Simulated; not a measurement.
# Se8Ru4Na4, r2SCAN: a self-consistent calculation at fixed positions

Program: an electronic-structure code (development build), plane waves with its own PAW datasets. The cell is a known structure type with other elements put in, at an estimated volume. It was generated, and needn't be a real material.

## Input

Lengths are in Å, energies in eV and positions fractional. Keys for the starting density, mixing and convergence are left out.

```yaml
crystal:
  lattice:
    - [6.52096665, 0.0, 0.0]
    - [0.0, 7.22241919, 0.0]
    - [-0.8570048, 0.0, 6.86576472]
  atoms:
    - { symbol: Se, position: [0.0984, 0.38962, 0.2814] }
    - { symbol: Se, position: [0.9016, 0.88962, 0.2186] }
    - { symbol: Se, position: [0.9016, 0.61038, 0.7186] }
    - { symbol: Se, position: [0.0984, 0.11038, 0.7814] }
    - { symbol: Ru, position: [0.0755, 0.6604, 0.0504] }
    - { symbol: Ru, position: [0.9245, 0.1604, 0.4496] }
    - { symbol: Ru, position: [0.9245, 0.3396, 0.9496] }
    - { symbol: Ru, position: [0.0755, 0.8396, 0.5504] }
    - { symbol: Na, position: [0.30583, 0.04681, 0.19861] }
    - { symbol: Na, position: [0.69417, 0.54681, 0.30139] }
    - { symbol: Na, position: [0.69417, 0.95319, 0.80139] }
    - { symbol: Na, position: [0.30583, 0.45319, 0.69861] }
    - { symbol: Se, position: [0.5768, 0.27476, 0.9992] }
    - { symbol: Se, position: [0.4232, 0.77476, 0.5008] }
    - { symbol: Se, position: [0.4232, 0.72524, 0.0008] }
    - { symbol: Se, position: [0.5768, 0.22524, 0.4992] }
kpoints:
  mp_grid: { grid: [3, 3, 3], shift: [0.0, 0.5, 0.0] }
magnetization:
  spin_polarized: false
scf:
  occupations: { method: fermi_dirac }
  lower_state_search: "off"
hamiltonian:
  pseudopotentials: { kind: paw }
  xc: r2scan
basis:
  ecutwfc: 500
```

## Result

- Free energy: -73347.4148 eV per cell, -4584.2134 eV per atom (its zero depends on the PAW datasets)
- Energy extrapolated to zero smearing: -73347.2167 eV per cell
- Valence electrons: 228
- k-points at the start of the run: 10
- Spin: not polarised

Electrons near each atom are the smooth valence density's integral over a sphere (radii in Å: Se 1.40, Ru 1.40, Na 1.40). The spheres may overlap, only waves up to 11 Å⁻¹ are summed, and the values aren't ionic charges.

| Atom | Electrons |
|---|---|
| Se 1 | 15.23 |
| Se 2 | 15.23 |
| Se 3 | 15.23 |
| Se 4 | 15.23 |
| Ru 5 | 15.27 |
| Ru 6 | 15.27 |
| Ru 7 | 15.27 |
| Ru 8 | 15.27 |
| Na 9 | 8.35 |
| Na 10 | 8.35 |
| Na 11 | 8.35 |
| Na 12 | 8.35 |
| Se 13 | 15.04 |
| Se 14 | 15.04 |
| Se 15 | 15.04 |
| Se 16 | 15.04 |

Long-wave Fourier components of the smooth valence density, as its integral over the cell times exp(-iG·r), in electrons:

| h k l | d, Å | Re | Im |
|---|---|---|---|
| 1 0 0 | 6.471 | 34.7 | 0.00 |
| 0 1 1 | 4.976 | -17.4 | 0.00 |
| 0 1 -1 | 4.976 | -17.4 | 0.00 |
| 1 1 0 | 4.819 | 16.5 | 0.00 |
| 1 -1 0 | 4.819 | -16.5 | 0.00 |
| 1 1 -1 | 4.128 | -12.2 | 0.00 |
| 1 -1 -1 | 4.128 | -12.2 | 0.00 |
| 1 1 1 | 3.784 | -10.4 | 0.00 |
| 1 -1 1 | 3.784 | -10.4 | 0.00 |
| 0 2 0 | 3.611 | -32.7 | 0.00 |
| 0 0 2 | 3.433 | 16.0 | 0.00 |
| 2 0 0 | 3.235 | 44.2 | 0.00 |
| 1 0 -2 | 3.201 | -20.9 | 0.00 |
| 0 2 1 | 3.196 | 17.8 | 0.00 |

This state isn't known to be the ground state.
